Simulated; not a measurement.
# Sc2Ga2Au2, r2SCAN: a self-consistent calculation at fixed positions

Program: an electronic-structure code (development build), plane waves with its own PAW datasets. The cell is a known structure type with other elements put in, at an estimated volume. It was generated, and needn't be a real material.

## Input

Lengths are in Å, energies in eV and positions fractional. Keys for the starting density, mixing and convergence are left out.

```yaml
crystal:
  lattice:
    - [2.15838, 3.738423, 0.0]
    - [-2.15838, 3.738423, 0.0]
    - [0.0, 0.0, 6.859402]
  atoms:
    - { symbol: Sc, position: [0.0, 0.0, 0.0012] }
    - { symbol: Sc, position: [0.0, 0.0, 0.5012] }
    - { symbol: Ga, position: [0.3333, 0.3334, 0.298] }
    - { symbol: Ga, position: [0.6666, 0.6667, 0.798] }
    - { symbol: Au, position: [0.3333, 0.3334, 0.7] }
    - { symbol: Au, position: [0.6666, 0.6667, 0.2] }
kpoints:
  mp_grid: { grid: [5, 5, 3], shift: [0.0, 0.0, 0.0] }
magnetization:
  spin_polarized: false
scf:
  occupations: { method: fermi_dirac }
  lower_state_search: "off"
hamiltonian:
  pseudopotentials: { kind: paw }
  xc: r2scan
basis:
  ecutwfc: 500
```

## Result

- Free energy: -38193.4742 eV per cell, -6365.5790 eV per atom (its zero depends on the PAW datasets)
- Energy extrapolated to zero smearing: -38193.4204 eV per cell
- Valence electrons: 86
- k-points at the start of the run: 24
- Spin: not polarised

Electrons near each atom are the smooth valence density's integral over a sphere (radii in Å: Sc 1.40, Ga 1.40, Au 1.40). The spheres may overlap, only waves up to 11 Å⁻¹ are summed, and the values aren't ionic charges.

| Atom | Electrons |
|---|---|
| Sc 1 | 9.44 |
| Sc 2 | 9.44 |
| Ga 3 | 12.29 |
| Ga 4 | 12.29 |
| Au 5 | 18.14 |
| Au 6 | 18.14 |

Long-wave Fourier components of the smooth valence density, as its integral over the cell times exp(-iG·r), in electrons:

| h k l | d, Å | Re | Im |
|---|---|---|---|
| 0 1 0 | 3.738 | -9.17 | 0.01 |
| 1 0 0 | 3.738 | -9.17 | -0.01 |
| 1 1 0 | 3.738 | -9.16 | 0.00 |
| 0 0 2 | 3.430 | -23.2 | -4.50 |
| 0 1 1 | 3.283 | 5.01 | 11.7 |
| 0 1 -1 | 3.283 | -5.00 | 11.7 |
| 1 0 1 | 3.283 | 5.00 | 11.7 |
| 1 0 -1 | 3.283 | -5.01 | 11.7 |
| 1 1 1 | 3.283 | -5.01 | -11.7 |
| 1 1 -1 | 3.283 | 5.01 | -11.7 |
| 0 1 2 | 2.527 | 25.3 | 0.90 |
| 0 1 -2 | 2.527 | 25.3 | -0.91 |
| 1 0 2 | 2.527 | 25.3 | 0.91 |
| 1 0 -2 | 2.527 | 25.3 | -0.90 |

This state isn't known to be the ground state.
